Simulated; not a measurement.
# SmMg2Bi2, r2SCAN: a self-consistent calculation at fixed positions

Program: an electronic-structure code (development build), plane waves with its own PAW datasets. The cell is a known structure type with other elements put in, at an estimated volume. It was generated, and needn't be a real material.

## Input

Lengths are in Å, energies in eV and positions fractional. Keys for the starting density, mixing and convergence are left out.

```yaml
crystal:
  lattice:
    - [4.813439, 0.0, 0.0]
    - [-2.40672, 4.168563, 0.0]
    - [0.0, 0.0, 7.79672]
  atoms:
    - { symbol: Sm, position: [0.0, 0.0, 0.0] }
    - { symbol: Mg, position: [0.3333, 0.6667, 0.6301] }
    - { symbol: Mg, position: [0.6667, 0.3333, 0.3699] }
    - { symbol: Bi, position: [0.3333, 0.6667, 0.2413] }
    - { symbol: Bi, position: [0.6667, 0.3333, 0.7587] }
kpoints:
  mp_grid: { grid: [4, 4, 3], shift: [0.0, 0.0, 0.0] }
magnetization:
  spin_polarized: false
scf:
  occupations: { method: gaussian, width: 0.0146 }
  lower_state_search: standard
hamiltonian:
  pseudopotentials: { kind: paw }
  xc: r2scan
basis:
  ecutwfc: 500
```

## Result

- Free energy: -36931.3435 eV per cell, -7386.2687 eV per atom (its zero depends on the PAW datasets)
- Energy extrapolated to zero smearing: -36931.3432 eV per cell
- Valence electrons: 66
- k-points at the start of the run: 17
- Spin: not polarised

Electrons near each atom are the smooth valence density's integral over a sphere (radii in Å: Sm 1.40, Mg 1.40, Bi 1.40). The spheres may overlap, only waves up to 11 Å⁻¹ are summed, and the values aren't ionic charges.

| Atom | Electrons |
|---|---|
| Sm 1 | 13.66 |
| Mg 2 | 8.80 |
| Mg 3 | 8.80 |
| Bi 4 | 13.06 |
| Bi 5 | 13.06 |

Long-wave Fourier components of the smooth valence density, as its integral over the cell times exp(-iG·r), in electrons:

| h k l | d, Å | Re | Im |
|---|---|---|---|
| 0 0 1 | 7.797 | 3.04 | 0.00 |
| 0 1 0 | 4.169 | -7.43 | 0.00 |
| 1 0 0 | 4.169 | -7.43 | 0.00 |
| 1 -1 0 | 4.169 | -7.45 | 0.00 |
| 0 0 2 | 3.898 | -10.4 | 0.00 |
| 0 1 1 | 3.676 | 22.0 | 0.00 |
| 0 1 -1 | 3.676 | 7.94 | 0.00 |
| 1 0 1 | 3.676 | 7.94 | 0.00 |
| 1 0 -1 | 3.676 | 22.0 | 0.00 |
| 1 -1 1 | 3.676 | 22.0 | 0.00 |
| 1 -1 -1 | 3.676 | 7.94 | 0.00 |
| 0 1 2 | 2.847 | 29.5 | 0.00 |
| 0 1 -2 | 2.847 | 2.89 | 0.00 |
| 1 0 2 | 2.847 | 2.89 | 0.00 |

This state isn't known to be the ground state.
